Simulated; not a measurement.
# Sr2Ag4, a composed functional: a self-consistent calculation at fixed positions

Program: an electronic-structure code (development build), plane waves with its own PAW datasets. The cell matches entry 1509720 of the Crystallography Open Database, at 0.996 times its volume per atom.

## Input

Lengths are in Å, energies in eV and positions fractional. Keys for the starting density, mixing and convergence are left out.

```yaml
crystal:
  lattice:
    - [-2.405034, 3.849452, 4.125554]
    - [4.810068, 0.0, 0.0]
    - [2.405034, 3.849452, -4.125554]
  atoms:
    - { symbol: Sr, position: [0.3, 0.05, 0.2] }
    - { symbol: Sr, position: [0.7, 0.95, 0.8] }
    - { symbol: Ag, position: [0.89, 0.34, 0.21] }
    - { symbol: Ag, position: [0.29, 0.34, 0.61] }
    - { symbol: Ag, position: [0.11, 0.66, 0.79] }
    - { symbol: Ag, position: [0.71, 0.66, 0.39] }
kpoints:
  mp_grid: { grid: [2, 3, 2], shift: [0, 0, 0] }
magnetization:
  spin_polarized: false
scf:
  occupations: { method: fermi_dirac }
hamiltonian:
  pseudopotentials: { kind: paw }
  xc:
    exchange: pbe
    correlation: pbe
    exx: { coeff: 0.21, omega: 0.107 }
basis:
  ecutwfc: 420
```

## Result

The hybrid ran on the mesh above. Its free energy and density were then corrected to a 3×4×3 mesh, by adding the change that a PBE run showed between the two meshes.

- Free energy: -37467.4286 eV per cell, -6244.5714 eV per atom (its zero depends on the PAW datasets)
- Valence electrons: 96
- k-points at the start of the run: 6
- Spin: not polarised

Electrons near each atom are the smooth valence density's integral over a sphere (radii in Å: Sr 1.40, Ag 1.40). The spheres may overlap, only waves up to 11 Å⁻¹ are summed, and the values aren't ionic charges.

| Atom | Electrons |
|---|---|
| Sr 1 | 8.01 |
| Sr 2 | 8.01 |
| Ag 3 | 18.10 |
| Ag 4 | 18.10 |
| Ag 5 | 18.10 |
| Ag 6 | 18.10 |

Long-wave Fourier components of the smooth valence density, as its integral over the cell times exp(-iG·r), in electrons:

| h k l | d, Å | Re | Im |
|---|---|---|---|
| 0 0 1 | 5.629 | -12.8 | 0.00 |
| 1 0 0 | 5.629 | 12.8 | 0.00 |
| 0 1 0 | 4.155 | -20.7 | 0.00 |
| 1 -1 -1 | 4.155 | -20.7 | 0.00 |
| 1 0 -1 | 4.126 | -15.7 | 0.00 |
| 0 1 1 | 4.079 | -0.02 | 0.00 |
| 1 -1 0 | 4.079 | 0.02 | 0.00 |
| 1 0 1 | 3.849 | 35.9 | 0.00 |
| 0 1 -1 | 2.901 | 18.9 | 0.00 |
| 1 1 0 | 2.901 | -18.9 | 0.00 |
| 1 -1 -2 | 2.901 | 18.9 | 0.00 |
| 2 -1 -1 | 2.901 | -18.9 | 0.00 |
| 0 1 2 | 2.824 | -29.1 | 0.00 |
| 1 1 1 | 2.824 | -29.1 | 0.00 |

This state isn't known to be the ground state.
